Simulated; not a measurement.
# Ir4Er4Si4, PBE: a self-consistent calculation at fixed positions

Program: an electronic-structure code (development build), plane waves with its own PAW datasets. The cell is strained, with displaced atoms. It was generated, and needn't be a real material.

## Input

Lengths are in Å, energies in eV and positions fractional. Keys for the starting density, mixing and convergence are left out.

```yaml
crystal:
  lattice:
    - [6.632438, 0.028981, 0.175663]
    - [0.017907, 4.18072, 0.009692]
    - [0.194315, 0.01735, 7.306161]
  atoms:
    - { symbol: Ir, position: [0.335886, 0.224789, 0.433792] }
    - { symbol: Ir, position: [0.145949, 0.781298, 0.973043] }
    - { symbol: Ir, position: [0.843093, 0.263515, 0.057268] }
    - { symbol: Ir, position: [0.650798, 0.735717, 0.581847] }
    - { symbol: Er, position: [0.976751, 0.208689, 0.670913] }
    - { symbol: Er, position: [0.500863, 0.739797, 0.1627] }
    - { symbol: Er, position: [0.486917, 0.192959, 0.800369] }
    - { symbol: Er, position: [0.004316, 0.782885, 0.304036] }
    - { symbol: Si, position: [0.197458, 0.271325, 0.086241] }
    - { symbol: Si, position: [0.273965, 0.791046, 0.625423] }
    - { symbol: Si, position: [0.643318, 0.263599, 0.378317] }
    - { symbol: Si, position: [0.83157, 0.784457, 0.881584] }
kpoints:
  mp_grid: { grid: [3, 4, 3], shift: [0.5, 0.5, 0.5] }
magnetization:
  spin_polarized: false
scf:
  occupations: { method: fermi_dirac }
  lower_state_search: "off"
hamiltonian:
  pseudopotentials: { kind: paw }
  xc: pbe
basis:
  ecutwfc: 420
```

## Result

- Free energy: -98635.9397 eV per cell, -8219.6616 eV per atom (its zero depends on the PAW datasets)
- Energy extrapolated to zero smearing: -98634.8887 eV per cell
- Valence electrons: 172
- k-points at the start of the run: 18
- Spin: not polarised

Electrons near each atom are the smooth valence density's integral over a sphere (radii in Å: Ir 1.40, Er 1.40, Si 1.40). The spheres may overlap, only waves up to 11 Å⁻¹ are summed, and the values aren't ionic charges.

| Atom | Electrons |
|---|---|
| Ir 1 | 16.41 |
| Ir 2 | 16.60 |
| Ir 3 | 16.24 |
| Ir 4 | 16.14 |
| Er 5 | 20.31 |
| Er 6 | 20.22 |
| Er 7 | 20.31 |
| Er 8 | 20.28 |
| Si 9 | 4.20 |
| Si 10 | 3.82 |
| Si 11 | 4.23 |
| Si 12 | 4.15 |

Long-wave Fourier components of the smooth valence density, as its integral over the cell times exp(-iG·r), in electrons:

| h k l | d, Å | Re | Im |
|---|---|---|---|
| 0 0 1 | 7.298 | 3.11 | -0.23 |
| 1 0 0 | 6.625 | 0.92 | -0.13 |
| 1 0 1 | 5.040 | -3.41 | -4.76 |
| 1 0 -1 | 4.781 | 6.97 | 3.60 |
| 0 1 0 | 4.181 | 15.9 | 1.09 |
| 0 0 2 | 3.649 | -7.37 | -13.4 |
| 0 1 1 | 3.634 | 34.9 | 13.7 |
| 0 1 -1 | 3.621 | -37.8 | -0.59 |
| 1 1 0 | 3.549 | 4.19 | -4.93 |
| 1 -1 0 | 3.522 | 2.70 | -5.11 |
| 2 0 0 | 3.313 | 41.7 | 4.18 |
| 1 0 2 | 3.271 | 24.4 | -2.80 |
| 1 1 1 | 3.233 | 26.7 | -6.96 |
| 1 -1 1 | 3.203 | -32.8 | -1.93 |

This state isn't known to be the ground state.
